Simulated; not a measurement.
# Li4Mn2Si2O8, a composed functional +U: a self-consistent calculation at fixed positions

Program: an electronic-structure code (development build), plane waves with its own PAW datasets. The cell is a slab in vacuum. It was generated, and needn't be a real material.

## Input

Lengths are in Å, energies in eV and positions fractional. Keys for the starting density, mixing and convergence are left out.

```yaml
crystal:
  lattice:
    - [5.470427, 0.0, 0.0]
    - [0.190166, -6.363966, 0.0]
    - [0.0, 0.0, 21.82212698]
  atoms:
    - { symbol: Li, position: [0.841611, 0.750153, 0.48285649] }
    - { symbol: Li, position: [0.180363, 0.738713, 0.59981496] }
    - { symbol: Li, position: [0.823224, 0.229789, 0.47817395] }
    - { symbol: Li, position: [0.197737, 0.219752, 0.6104871] }
    - { symbol: Mn, position: [0.333233, 0.491973, 0.48842208], spin: 4.5 }
    - { symbol: Mn, position: [0.661483, 0.99422, 0.60436047], spin: 4.5 }
    - { symbol: Si, position: [0.329427, 0.987398, 0.48264141] }
    - { symbol: Si, position: [0.67499, 0.489637, 0.59948005] }
    - { symbol: O, position: [0.685827, 0.493681, 0.52721221] }
    - { symbol: O, position: [0.308271, 0.984463, 0.40797207] }
    - { symbol: O, position: [0.396769, 0.494697, 0.39526284] }
    - { symbol: O, position: [0.602518, 0.984745, 0.50329744] }
    - { symbol: O, position: [0.190607, 0.807039, 0.50818154] }
    - { symbol: O, position: [0.814186, 0.718637, 0.3895129] }
    - { symbol: O, position: [0.17411, 0.199665, 0.5053714] }
    - { symbol: O, position: [0.826658, 0.299911, 0.39360183] }
kpoints:
  mp_grid: { grid: [4, 3, 1], shift: [0.0, 0.0, 0.0] }
magnetization:
  spin_polarized: true
scf:
  occupations: { method: gaussian, width: 0.0199 }
hamiltonian:
  pseudopotentials: { kind: paw }
  xc: { exchange: { b88: 0.77, rpw86: 0.23 }, correlation: lda }
  hubbard:
    projectors: all-electron-ortho-atomic
    sites: [{ species: Mn, l: d, u_eff: 3.3 }]
efield:
  axis: 3
  dipole_correction: true
basis:
  ecutwfc: 420
```

## Result

- Free energy: -14625.5690 eV per cell, -914.0981 eV per atom (its zero depends on the PAW datasets)
- Energy extrapolated to zero smearing: -14625.5684 eV per cell
- Valence electrons: 98
- k-points at the start of the run: 7
- Spin: collinear
- Total spin moment of the cell: about 3.5 μB

Electrons near each atom are the smooth valence density's integral over a sphere (radii in Å: Li 1.40, Mn 1.40, Si 1.40, O 0.95). The spheres may overlap, only waves up to 11 Å⁻¹ are summed, and the values aren't ionic charges. The spin moments are the program's own, from other spheres that don't overlap.

| Atom | Electrons | Spin moment, μB |
|---|---|---|
| Li 1 | 3.20 | 0.00 |
| Li 2 | 2.59 | -0.01 |
| Li 3 | 3.36 | 0.00 |
| Li 4 | 2.42 | -0.01 |
| Mn 5 | 14.08 | 3.96 |
| Mn 6 | 13.71 | 4.21 |
| Si 7 | 8.16 | 0.00 |
| Si 8 | 4.20 | -0.03 |
| O 9 | 5.86 | -0.08 |
| O 10 | 5.56 | -0.55 |
| O 11 | 5.23 | -1.14 |
| O 12 | 5.89 | 0.01 |
| O 13 | 5.96 | 0.00 |
| O 14 | 5.13 | -1.47 |
| O 15 | 5.83 | 0.00 |
| O 16 | 5.16 | -1.36 |

Long-wave Fourier components of the smooth valence density, as its integral over the cell times exp(-iG·r), in electrons:

| h k l | d, Å | Re | Im |
|---|---|---|---|
| 0 0 1 | 21.822 | -86.8 | -0.29 |
| 0 0 2 | 10.911 | 58.7 | 0.93 |
| 0 0 3 | 7.274 | -26.5 | -1.65 |
| 0 1 0 | 6.364 | 1.58 | 0.66 |
| 0 1 1 | 6.109 | -0.10 | 8.14 |
| 0 1 -1 | 6.109 | -0.40 | -9.15 |
| 0 1 2 | 5.497 | -3.15 | -13.0 |
| 0 1 -2 | 5.497 | -3.22 | 13.2 |
| 1 0 0 | 5.468 | -15.5 | -0.51 |
| 0 0 4 | 5.455 | 3.77 | 1.81 |
| 1 0 1 | 5.304 | 8.54 | 0.07 |
| 1 0 -1 | 5.304 | 19.0 | 6.09 |
| 1 0 2 | 4.888 | -0.58 | -4.93 |
| 1 0 -2 | 4.888 | -18.3 | -13.8 |

This state isn't known to be the ground state.
